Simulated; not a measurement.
# As2O6Ba6B2, r2SCAN: a self-consistent calculation at fixed positions

Program: an electronic-structure code (development build), plane waves with its own PAW datasets. The cell is a slab in vacuum. It was generated, and needn't be a real material.

## Input

Lengths are in Å, energies in eV and positions fractional. Keys for the starting density, mixing and convergence are left out.

```yaml
crystal:
  lattice:
    - [5.540308, 0.0, 0.0]
    - [-3.554228, -14.570391, 0.0]
    - [0.0, 0.0, 22.13271341]
  atoms:
    - { symbol: As, position: [0.718079, 0.077915, 0.53358996] }
    - { symbol: As, position: [0.937068, 0.526086, 0.42583579] }
    - { symbol: O, position: [0.860181, 0.802441, 0.48637523] }
    - { symbol: O, position: [0.154798, 0.350241, 0.58065466] }
    - { symbol: O, position: [0.122231, 0.845679, 0.57113003] }
    - { symbol: O, position: [0.61152, 0.355703, 0.58126193] }
    - { symbol: O, position: [0.314606, 0.803411, 0.48348317] }
    - { symbol: O, position: [0.349045, 0.303664, 0.48643768] }
    - { symbol: Ba, position: [0.625493, 0.901702, 0.4105335] }
    - { symbol: Ba, position: [0.941585, 0.506715, 0.5894665] }
    - { symbol: Ba, position: [0.508412, 0.641656, 0.47681471] }
    - { symbol: Ba, position: [0.23901, 0.123516, 0.44255863] }
    - { symbol: B, position: [0.326584, 0.325981, 0.54664119] }
    - { symbol: B, position: [0.077035, 0.807743, 0.51520395] }
    - { symbol: Ba, position: [0.622464, 0.852839, 0.58853981] }
    - { symbol: Ba, position: [0.809936, 0.29688, 0.48016258] }
kpoints:
  mp_grid: { grid: [4, 2, 1], shift: [0.0, 0.0, 0.0] }
magnetization:
  spin_polarized: false
scf:
  occupations: { method: fermi_dirac }
hamiltonian:
  pseudopotentials: { kind: paw }
  xc: r2scan
basis:
  ecutwfc: 500
efield:
  axis: 3
  dipole_correction: true
```

## Result

- Free energy: -49252.0265 eV per cell, -3078.2517 eV per atom (its zero depends on the PAW datasets)
- Energy extrapolated to zero smearing: -49251.8687 eV per cell
- Valence electrons: 132
- k-points at the start of the run: 6
- Spin: not polarised

Electrons near each atom are the smooth valence density's integral over a sphere (radii in Å: As 1.40, O 0.95, Ba 1.40, B 1.15). The spheres may overlap, only waves up to 11 Å⁻¹ are summed, and the values aren't ionic charges.

| Atom | Electrons |
|---|---|
| As 1 | 13.81 |
| As 2 | 13.79 |
| O 3 | 5.88 |
| O 4 | 5.83 |
| O 5 | 5.84 |
| O 6 | 5.59 |
| O 7 | 5.75 |
| O 8 | 5.84 |
| Ba 9 | 7.31 |
| Ba 10 | 7.32 |
| Ba 11 | 7.31 |
| Ba 12 | 7.31 |
| B 13 | 4.60 |
| B 14 | 5.07 |
| Ba 15 | 7.31 |
| Ba 16 | 7.35 |

Long-wave Fourier components of the smooth valence density, as its integral over the cell times exp(-iG·r), in electrons:

| h k l | d, Å | Re | Im |
|---|---|---|---|
| 0 0 1 | 22.133 | -121 | 3.47 |
| 0 1 0 | 14.570 | -1.92 | 1.33 |
| 0 1 1 | 12.170 | 3.76 | -0.58 |
| 0 1 -1 | 12.170 | -2.01 | -0.49 |
| 0 0 2 | 11.066 | 90.9 | -5.38 |
| 0 1 2 | 8.813 | -3.23 | -2.75 |
| 0 1 -2 | 8.813 | 7.28 | 0.17 |
| 0 0 3 | 7.378 | -52.8 | 4.65 |
| 0 2 0 | 7.285 | -0.93 | 18.4 |
| 0 2 1 | 6.920 | -7.36 | -19.3 |
| 0 2 -1 | 6.920 | 13.4 | -11.5 |
| 0 1 3 | 6.582 | 0.71 | 7.75 |
| 0 1 -3 | 6.582 | -12.7 | -1.96 |
| 0 2 2 | 6.085 | 9.30 | 13.7 |

This state isn't known to be the ground state.
